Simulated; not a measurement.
# Sr4Mg8, a composed functional: a self-consistent calculation at fixed positions

Program: an electronic-structure code (development build), plane waves with its own PAW datasets. The cell is strained, with displaced atoms. It was generated, and needn't be a real material.

## Input

Lengths are in Å, energies in eV and positions fractional. Keys for the starting density, mixing and convergence are left out.

```yaml
crystal:
  lattice:
    - [6.354437, -0.032528, 0.004435]
    - [-3.205389, 5.605241, -0.010412]
    - [0.007148, -0.015252, 10.347197]
  atoms:
    - { symbol: Sr, position: [0.411817, 0.723344, 0.051451] }
    - { symbol: Sr, position: [0.669166, 0.306483, 0.537072] }
    - { symbol: Sr, position: [0.37744, 0.67527, 0.484456] }
    - { symbol: Sr, position: [0.640363, 0.310564, 0.915947] }
    - { symbol: Mg, position: [0.94106, 0.905827, 0.973148] }
    - { symbol: Mg, position: [0.012053, 0.996987, 0.489737] }
    - { symbol: Mg, position: [0.820673, 0.601374, 0.26182] }
    - { symbol: Mg, position: [0.184104, 0.75192, 0.724311] }
    - { symbol: Mg, position: [0.350986, 0.205897, 0.251145] }
    - { symbol: Mg, position: [0.213409, 0.303663, 0.747988] }
    - { symbol: Mg, position: [0.8626, 0.203458, 0.240503] }
    - { symbol: Mg, position: [0.706453, 0.798642, 0.733791] }
kpoints:
  mp_grid: { grid: [3, 3, 2], shift: [0.5, 0.5, 0.0] }
magnetization:
  spin_polarized: false
scf:
  occupations: { method: cold, width: 0.0843 }
  lower_state_search: "off"
hamiltonian:
  pseudopotentials: { kind: paw }
  xc: { exchange: r2scan, correlation: pbesol }
basis:
  ecutwfc: 500
```

## Result

- Free energy: -29672.5555 eV per cell, -2472.7130 eV per atom (its zero depends on the PAW datasets)
- Energy extrapolated to zero smearing: -29672.5582 eV per cell
- Valence electrons: 120
- k-points at the start of the run: 10
- Spin: not polarised

Electrons near each atom are the smooth valence density's integral over a sphere (radii in Å: Sr 1.40, Mg 1.40). The spheres may overlap, only waves up to 11 Å⁻¹ are summed, and the values aren't ionic charges.

| Atom | Electrons |
|---|---|
| Sr 1 | 8.01 |
| Sr 2 | 8.04 |
| Sr 3 | 8.07 |
| Sr 4 | 8.01 |
| Mg 5 | 8.86 |
| Mg 6 | 8.84 |
| Mg 7 | 8.87 |
| Mg 8 | 8.88 |
| Mg 9 | 8.82 |
| Mg 10 | 8.85 |
| Mg 11 | 8.83 |
| Mg 12 | 8.92 |

Long-wave Fourier components of the smooth valence density, as its integral over the cell times exp(-iG·r), in electrons:

| h k l | d, Å | Re | Im |
|---|---|---|---|
| 0 0 1 | 10.347 | -4.45 | 3.82 |
| 0 1 0 | 5.589 | 3.66 | 2.45 |
| 1 -1 0 | 5.548 | 12.9 | -3.26 |
| 1 0 0 | 5.500 | 4.19 | 5.20 |
| 0 0 2 | 5.174 | -11.4 | -0.27 |
| 0 1 -1 | 4.923 | 14.1 | 1.39 |
| 0 1 1 | 4.911 | -11.9 | 4.13 |
| 1 -1 1 | 4.895 | -5.54 | 2.95 |
| 1 -1 -1 | 4.884 | 7.28 | -4.05 |
| 1 0 -1 | 4.857 | -10.8 | 5.20 |
| 1 0 1 | 4.856 | 6.75 | 3.21 |
| 0 1 -2 | 3.802 | 4.28 | 8.77 |
| 0 1 2 | 3.791 | 15.3 | 10.0 |
| 1 -1 2 | 3.789 | 5.71 | 8.22 |

This state isn't known to be the ground state.
